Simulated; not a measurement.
# LiCs2F6Ga, r2SCAN: a self-consistent calculation at fixed positions

Program: an electronic-structure code (development build), plane waves with its own PAW datasets. The cell is strained, with displaced atoms. It was generated, and needn't be a real material.

## Input

Lengths are in Å, energies in eV and positions fractional. Keys for the starting density, mixing and convergence are left out.

```yaml
crystal:
  lattice:
    - [3.024378, 5.254026, 0.08368]
    - [-3.040402, 5.263277, 0.090229]
    - [-0.00533, 0.08172, 4.930451]
  atoms:
    - { symbol: Li, position: [0.979857, 0.996843, 0.509854] }
    - { symbol: Cs, position: [0.368355, 0.298195, 0.259298] }
    - { symbol: Cs, position: [0.639374, 0.673448, 0.707975] }
    - { symbol: F, position: [0.130181, 0.142136, 0.753018] }
    - { symbol: F, position: [0.742039, 0.120977, 0.759375] }
    - { symbol: F, position: [0.126019, 0.73751, 0.754955] }
    - { symbol: F, position: [0.275923, 0.874353, 0.257652] }
    - { symbol: F, position: [0.868917, 0.881474, 0.261714] }
    - { symbol: F, position: [0.816457, 0.30029, 0.25577] }
    - { symbol: Ga, position: [0.990221, 0.000454, 0.013951] }
kpoints:
  mp_grid: { grid: [4, 4, 4], shift: [0.5, 0.5, 0.5] }
magnetization:
  spin_polarized: false
scf:
  occupations: { method: fermi_dirac }
  lower_state_search: "off"
hamiltonian:
  pseudopotentials: { kind: paw }
  xc: r2scan
basis:
  ecutwfc: 500
```

## Result

- Free energy: -20238.0571 eV per cell, -2023.8057 eV per atom (its zero depends on the PAW datasets)
- Energy extrapolated to zero smearing: -20238.0571 eV per cell
- Valence electrons: 76
- k-points at the start of the run: 32
- Spin: not polarised

Electrons near each atom are the smooth valence density's integral over a sphere (radii in Å: Li 1.40, Cs 1.40, F 0.96, Ga 1.40). The spheres may overlap, only waves up to 11 Å⁻¹ are summed, and the values aren't ionic charges.

| Atom | Electrons |
|---|---|
| Li 1 | 5.35 |
| Cs 2 | 6.71 |
| Cs 3 | 6.72 |
| F 4 | 6.76 |
| F 5 | 6.82 |
| F 6 | 6.78 |
| F 7 | 6.76 |
| F 8 | 6.86 |
| F 9 | 6.76 |
| Ga 10 | 13.71 |

Long-wave Fourier components of the smooth valence density, as the integral over the cell of the density times exp(-iG·r), in electrons:

| h k l | d, Å | Re | Im |
|---|---|---|---|
| 0 1 0 | 5.260 | 24.6 | -0.65 |
| 1 1 0 | 5.256 | 24.5 | 0.87 |
| 1 0 0 | 5.247 | 20.3 | 2.56 |
| 0 0 1 | 4.928 | 6.26 | -0.94 |
| 1 1 1 | 3.656 | 9.46 | 0.09 |
| 0 1 1 | 3.630 | 5.96 | -1.68 |
| 1 0 1 | 3.619 | 8.89 | 1.62 |
| 1 0 -1 | 3.566 | 7.54 | -2.43 |
| 0 1 -1 | 3.564 | 9.87 | -0.80 |
| 1 1 -1 | 3.537 | 7.04 | 2.47 |
| 1 2 0 | 3.038 | 10.1 | 3.25 |
| 1 -1 0 | 3.032 | 9.30 | -1.43 |
| 2 1 0 | 3.030 | 9.26 | 5.99 |
| 0 2 0 | 2.630 | -2.55 | 1.82 |

This state isn't known to be the ground state.
